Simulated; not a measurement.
# Cs2Ni2Br6, PBE: a self-consistent calculation at fixed positions

Program: an electronic-structure code (development build), plane waves with its own PAW datasets. The cell is strained, with displaced atoms. It was generated, and needn't be a real material.

## Input

Lengths are in Å, energies in eV and positions fractional. Keys for the starting density, mixing and convergence are left out.

```yaml
crystal:
  lattice:
    - [7.298664, 0.008846, -0.002904]
    - [-3.641671, 6.311076, 0.006826]
    - [-0.002424, 0.00518, 6.089375]
  atoms:
    - { symbol: Cs, position: [0.329504, 0.658994, 0.760078] }
    - { symbol: Cs, position: [0.660455, 0.33225, 0.228687] }
    - { symbol: Ni, position: [0.984312, 0.995064, 0.002128] }
    - { symbol: Ni, position: [0.984808, 0.988404, 0.495478] }
    - { symbol: Br, position: [0.157336, 0.320581, 0.226007] }
    - { symbol: Br, position: [0.845709, 0.159283, 0.749568] }
    - { symbol: Br, position: [0.677813, 0.830157, 0.261797] }
    - { symbol: Br, position: [0.849785, 0.682673, 0.750294] }
    - { symbol: Br, position: [0.157356, 0.851262, 0.258404] }
    - { symbol: Br, position: [0.318615, 0.157566, 0.748054] }
kpoints:
  mp_grid: { grid: [3, 3, 3], shift: [0.5, 0.0, 0.5] }
magnetization:
  spin_polarized: false
scf:
  occupations: { method: fermi_dirac }
  lower_state_search: "off"
hamiltonian:
  pseudopotentials: { kind: paw }
  xc: pbe
basis:
  ecutwfc: 420
```

## Result

- Free energy: -39728.5695 eV per cell, -3972.8570 eV per atom (its zero depends on the PAW datasets)
- Energy extrapolated to zero smearing: -39728.3814 eV per cell
- Valence electrons: 96
- k-points at the start of the run: 14
- Spin: not polarised

Electrons near each atom are the smooth valence density's integral over a sphere (radii in Å: Cs 1.40, Ni 1.38, Br 1.40). The spheres may overlap, only waves up to 11 Å⁻¹ are summed, and the values aren't ionic charges.

| Atom | Electrons |
|---|---|
| Cs 1 | 6.68 |
| Cs 2 | 6.68 |
| Ni 3 | 17.46 |
| Ni 4 | 17.48 |
| Br 5 | 6.11 |
| Br 6 | 6.13 |
| Br 7 | 6.14 |
| Br 8 | 6.13 |
| Br 9 | 6.13 |
| Br 10 | 6.10 |

Long-wave Fourier components of the smooth valence density, as the integral over the cell of the density times exp(-iG·r), in electrons:

| h k l | d, Å | Re | Im |
|---|---|---|---|
| 1 0 0 | 6.326 | 34.4 | 2.71 |
| 0 1 0 | 6.316 | 33.9 | 1.57 |
| 1 -1 0 | 6.313 | 34.9 | 1.11 |
| 0 0 1 | 6.089 | 1.37 | -0.54 |
| 1 0 1 | 4.388 | 1.93 | -0.35 |
| 0 1 1 | 4.387 | -2.71 | -2.81 |
| 1 0 -1 | 4.387 | -2.11 | -0.24 |
| 1 -1 -1 | 4.386 | 1.67 | 2.12 |
| 0 1 -1 | 4.380 | 0.42 | -1.28 |
| 1 -1 1 | 4.379 | -2.22 | -0.22 |
| 1 1 0 | 3.651 | 29.5 | 4.41 |
| 2 -1 0 | 3.649 | 29.6 | 4.23 |
| 1 -2 0 | 3.643 | 29.9 | -1.31 |
| 2 0 0 | 3.163 | 15.4 | 5.19 |

This state isn't known to be the ground state. Spin polarisation was switched off, and a magnetic state may lie much lower.
